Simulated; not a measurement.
# Mo4S2, PBE: a self-consistent calculation at fixed positions

Program: an electronic-structure code (development build), plane waves with its own PAW datasets. The cell is a known structure type with other elements put in, then strained and with its atoms displaced. It was generated, and needn't be a real material.

## Input

Lengths are in Å, energies in eV and positions fractional. Keys for the starting density, mixing and convergence are left out.

```yaml
crystal:
  lattice:
    - [-0.024205, 3.633856, 3.652048]
    - [3.589771, -0.025271, 3.653114]
    - [3.552341, 3.597492, 0.012159]
  atoms:
    - { symbol: Mo, position: [0.631236, 0.62706, 0.628039] }
    - { symbol: Mo, position: [0.136835, 0.628904, 0.620997] }
    - { symbol: Mo, position: [0.618571, 0.628687, 0.130958] }
    - { symbol: Mo, position: [0.628667, 0.127685, 0.627134] }
    - { symbol: S, position: [0.980708, 0.015796, 0.001458] }
    - { symbol: S, position: [0.250084, 0.250941, 0.236393] }
kpoints:
  mp_grid: { grid: [4, 4, 4], shift: [0.5, 0.5, 0.5] }
magnetization:
  spin_polarized: false
scf:
  occupations: { method: cold, width: 0.1168 }
  lower_state_search: "off"
hamiltonian:
  pseudopotentials: { kind: paw }
  xc: pbe
basis:
  ecutwfc: 420
```

## Result

- Free energy: -21622.6891 eV per cell, -3603.7815 eV per atom (its zero depends on the PAW datasets)
- Energy extrapolated to zero smearing: -21622.6960 eV per cell
- Valence electrons: 68
- k-points at the start of the run: 32
- Spin: not polarised

Electrons near each atom are the smooth valence density's integral over a sphere (radii in Å: Mo 1.40, S 1.32). The spheres may overlap, only waves up to 11 Å⁻¹ are summed, and the values aren't ionic charges.

| Atom | Electrons |
|---|---|
| Mo 1 | 13.10 |
| Mo 2 | 13.08 |
| Mo 3 | 13.13 |
| Mo 4 | 13.07 |
| S 5 | 5.16 |
| S 6 | 5.16 |

Long-wave Fourier components of the smooth valence density, as its integral over the cell times exp(-iG·r), in electrons:

| h k l | d, Å | Re | Im |
|---|---|---|---|
| 0 1 0 | 4.204 | -10.2 | 10.4 |
| 1 0 0 | 4.202 | -10.9 | 10.6 |
| 1 1 1 | 4.164 | -11.3 | -9.87 |
| 0 0 1 | 4.146 | -10.3 | 10.2 |
| 1 1 0 | 3.647 | 0.97 | 0.06 |
| 1 0 1 | 3.628 | -0.45 | 0.12 |
| 0 1 1 | 3.583 | 0.55 | -0.60 |
| 2 1 1 | 2.576 | 4.04 | 1.71 |
| 1 -1 0 | 2.571 | 3.93 | 1.04 |
| 0 1 -1 | 2.568 | 3.94 | -0.70 |
| 1 2 1 | 2.560 | 3.93 | 0.04 |
| 1 0 -1 | 2.551 | 3.93 | 0.03 |
| 1 1 2 | 2.528 | 3.82 | 0.50 |
| 1 2 0 | 2.198 | 8.36 | 8.27 |

This state isn't known to be the ground state.
